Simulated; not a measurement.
# Tl3Se3Ge, PBE: a self-consistent calculation at fixed positions

Program: an electronic-structure code (development build), plane waves with its own PAW datasets. The cell is a known structure type with other elements put in, then strained and with its atoms displaced. It was generated, and needn't be a real material.

## Input

Lengths are in Å, energies in eV and positions fractional. Keys for the starting density, mixing and convergence are left out.

```yaml
crystal:
  lattice:
    - [4.887866, 2.810612, 2.335867]
    - [-4.751102, 2.689058, 2.196907]
    - [-0.036887, -5.623239, 2.415264]
  atoms:
    - { symbol: Tl, position: [0.213632, 0.213587, 0.588428] }
    - { symbol: Tl, position: [0.580031, 0.218543, 0.219869] }
    - { symbol: Tl, position: [0.20698, 0.6004, 0.196961] }
    - { symbol: Se, position: [0.651472, 0.653631, 0.05114] }
    - { symbol: Se, position: [0.049974, 0.672385, 0.672967] }
    - { symbol: Se, position: [0.634733, 0.028498, 0.66016] }
    - { symbol: Ge, position: [0.73859, 0.720622, 0.740955] }
kpoints:
  mp_grid: { grid: [4, 4, 4], shift: [0.0, 0.0, 0.0] }
magnetization:
  spin_polarized: false
scf:
  occupations: { method: fermi_dirac }
  lower_state_search: "off"
hamiltonian:
  pseudopotentials: { kind: paw }
  xc: pbe
basis:
  ecutwfc: 420
```

## Result

- Free energy: -55035.0437 eV per cell, -7862.1491 eV per atom (its zero depends on the PAW datasets)
- Energy extrapolated to zero smearing: -55034.9952 eV per cell
- Valence electrons: 101
- k-points at the start of the run: 36
- Spin: not polarised

Electrons near each atom are the smooth valence density's integral over a sphere (radii in Å: Tl 1.40, Se 1.40, Ge 1.40). The spheres may overlap, only waves up to 11 Å⁻¹ are summed, and the values aren't ionic charges.

| Atom | Electrons |
|---|---|
| Tl 1 | 11.21 |
| Tl 2 | 11.20 |
| Tl 3 | 11.22 |
| Se 4 | 15.14 |
| Se 5 | 15.18 |
| Se 6 | 15.12 |
| Ge 7 | 13.53 |

Long-wave Fourier components of the smooth valence density, as its integral over the cell times exp(-iG·r), in electrons:

| h k l | d, Å | Re | Im |
|---|---|---|---|
| 0 0 1 | 5.440 | -4.89 | 17.4 |
| 1 0 0 | 5.383 | -8.92 | 14.6 |
| 0 1 0 | 5.205 | -6.84 | 19.1 |
| 1 0 -1 | 4.883 | 1.00 | -0.37 |
| 1 -1 0 | 4.817 | 0.55 | -3.58 |
| 0 1 -1 | 4.774 | -0.07 | 1.13 |
| 1 -1 1 | 3.618 | 10.9 | 7.08 |
| 1 -1 -1 | 3.595 | 8.89 | -5.81 |
| 1 1 -1 | 3.527 | 11.9 | 10.1 |
| 1 0 1 | 3.250 | -19.9 | 19.9 |
| 0 1 1 | 3.202 | -25.9 | 20.9 |
| 1 1 0 | 3.166 | -23.0 | 18.2 |
| 1 0 -2 | 2.924 | -4.55 | -6.21 |
| 2 -1 0 | 2.907 | -4.59 | 4.64 |

This state isn't known to be the ground state.
